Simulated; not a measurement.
# CdTiO3, a composed functional: a self-consistent calculation at fixed positions

Program: an electronic-structure code (development build), plane waves with its own PAW datasets. The cell is a known structure type with other elements put in, at an estimated volume. It was generated, and needn't be a real material.

## Input

Lengths are in Å, energies in eV and positions fractional. Keys for the starting density, mixing and convergence are left out.

```yaml
crystal:
  lattice:
    - [3.82574037, 0.0, 0.0]
    - [0.0, 3.82574037, 0.0]
    - [0.0, 0.0, 3.82574037]
  atoms:
    - { symbol: Cd, position: [0.0, 0.0, 0.0] }
    - { symbol: Ti, position: [0.5, 0.5, 0.5] }
    - { symbol: O, position: [0.0, 0.5, 0.5] }
    - { symbol: O, position: [0.5, 0.0, 0.5] }
    - { symbol: O, position: [0.5, 0.5, 0.0] }
kpoints:
  mp_grid: { grid: [5, 5, 5], shift: [0.0, 0.0, 0.0] }
magnetization:
  spin_polarized: false
scf:
  occupations: { method: fermi_dirac }
  lower_state_search: "off"
hamiltonian:
  pseudopotentials: { kind: paw }
  xc:
    exchange: { pbe: { weight: 1.0, kappa: 0.99, mu: 0.1099 } }
    correlation: pbe
basis:
  ecutwfc: 420
```

## Result

- Free energy: -12308.8142 eV per cell, -2461.7628 eV per atom (its zero depends on the PAW datasets)
- Energy extrapolated to zero smearing: -12308.8102 eV per cell
- Valence electrons: 50
- k-points at the start of the run: 10
- Spin: not polarised

Electrons near each atom are the smooth valence density's integral over a sphere (radii in Å: Cd 1.40, Ti 1.40, O 0.95). The spheres may overlap, only waves up to 11 Å⁻¹ are summed, and the values aren't ionic charges.

| Atom | Electrons |
|---|---|
| Cd 1 | 18.35 |
| Ti 2 | 12.46 |
| O 3 | 5.70 |
| O 4 | 5.70 |
| O 5 | 5.70 |

Long-wave Fourier components of the smooth valence density, as the integral over the cell of the density times exp(-iG·r), in electrons:

| h k l | d, Å | Re | Im |
|---|---|---|---|
| 0 0 1 | 3.826 | 1.79 | 0.00 |
| 0 1 0 | 3.826 | 1.79 | 0.00 |
| 1 0 0 | 3.826 | 1.79 | 0.00 |
| 0 1 1 | 2.705 | 14.9 | 0.00 |
| 0 1 -1 | 2.705 | 14.9 | 0.00 |
| 1 0 1 | 2.705 | 14.9 | 0.00 |
| 1 0 -1 | 2.705 | 14.9 | 0.00 |
| 1 1 0 | 2.705 | 14.9 | 0.00 |
| 1 -1 0 | 2.705 | 14.9 | 0.00 |
| 1 1 1 | 2.209 | 15.3 | 0.00 |
| 1 1 -1 | 2.209 | 15.3 | 0.00 |
| 1 -1 1 | 2.209 | 15.3 | 0.00 |
| 1 -1 -1 | 2.209 | 15.3 | 0.00 |
| 0 0 2 | 1.913 | 21.8 | 0.00 |

This state isn't known to be the ground state.
